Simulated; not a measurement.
# NiF2O2, LDA +U: a self-consistent calculation at fixed positions

Program: an electronic-structure code (development build), plane waves with its own PAW datasets. The cell is a known structure type with other elements put in, then strained and with its atoms displaced. It was generated, and needn't be a real material.

## Input

Lengths are in Å, energies in eV and positions fractional. Keys for the starting density, mixing and convergence are left out.

```yaml
crystal:
  lattice:
    - [2.573891, -0.012319, 0.001229]
    - [-1.297614, 2.238347, -0.004162]
    - [-1.287129, 0.738982, 6.985799]
  atoms:
    - { symbol: Ni, position: [0.019031, 0.037625, 0.995285] }
    - { symbol: F, position: [0.21085, 0.773817, 0.637777] }
    - { symbol: F, position: [0.786281, 0.241166, 0.360848] }
    - { symbol: O, position: [0.380294, 0.63334, 0.121757] }
    - { symbol: O, position: [0.623837, 0.364329, 0.870011] }
kpoints:
  mp_grid: { grid: [8, 8, 3], shift: [0.0, 0.5, 0.0] }
magnetization:
  spin_polarized: true
  magnetic_field: 247.24
scf:
  occupations: { method: gaussian, width: 0.1124 }
hamiltonian:
  pseudopotentials: { kind: paw }
  xc: lda
  hubbard:
    projectors: all-electron-ortho-atomic
    sites: [{ species: Ni, l: d, u_eff: 5.0 }]
basis:
  ecutwfc: 420
```

## Result

- Free energy: -8457.0082 eV per cell, -1691.4016 eV per atom (its zero depends on the PAW datasets)
- Energy extrapolated to zero smearing: -8456.9957 eV per cell
- Valence electrons: 44
- k-points at the start of the run: 96
- Spin: collinear
- Total spin moment of the cell: about 2.0 μB

Electrons near each atom are the smooth valence density's integral over a sphere (radii in Å: Ni 1.38, F 0.96, O 0.95). The spheres may overlap, only waves up to 11 Å⁻¹ are summed, and the values aren't ionic charges. The spin moments are the program's own, from other spheres that don't overlap.

| Atom | Electrons | Spin moment, μB |
|---|---|---|
| Ni 1 | 21.51 | -0.06 |
| F 2 | 6.32 | 0.81 |
| F 3 | 6.31 | 0.83 |
| O 4 | 5.82 | 0.17 |
| O 5 | 5.84 | 0.18 |

Eigenvalues of the Hubbard occupation matrices (spin up; spin down):

- Ni 1 3d: 0.55 0.56 0.99 0.99 0.99; 0.60 0.61 0.97 0.98 0.98

Long-wave Fourier components of the smooth valence density, as its integral over the cell times exp(-iG·r), in electrons:

| h k l | d, Å | Re | Im |
|---|---|---|---|
| 0 0 1 | 6.988 | 16.1 | 0.66 |
| 0 0 2 | 3.494 | 12.3 | 0.82 |
| 0 0 3 | 2.329 | 14.3 | 0.75 |
| 1 -1 -1 | 2.226 | 9.29 | 1.37 |
| 0 1 0 | 2.220 | 7.37 | -2.71 |
| 1 0 0 | 2.208 | 8.32 | -1.26 |
| 1 -1 0 | 2.191 | 2.94 | 0.86 |
| 0 1 1 | 2.182 | 4.42 | -1.97 |
| 1 0 -1 | 2.173 | 3.44 | -1.68 |
| 1 -1 -2 | 2.057 | 8.36 | 1.24 |
| 0 1 -1 | 2.056 | 9.61 | -2.98 |
| 1 0 1 | 2.044 | 9.11 | -0.97 |
| 1 -1 1 | 1.977 | 20.7 | 1.92 |
| 0 1 2 | 1.968 | 21.8 | -1.83 |

This state isn't known to be the ground state.
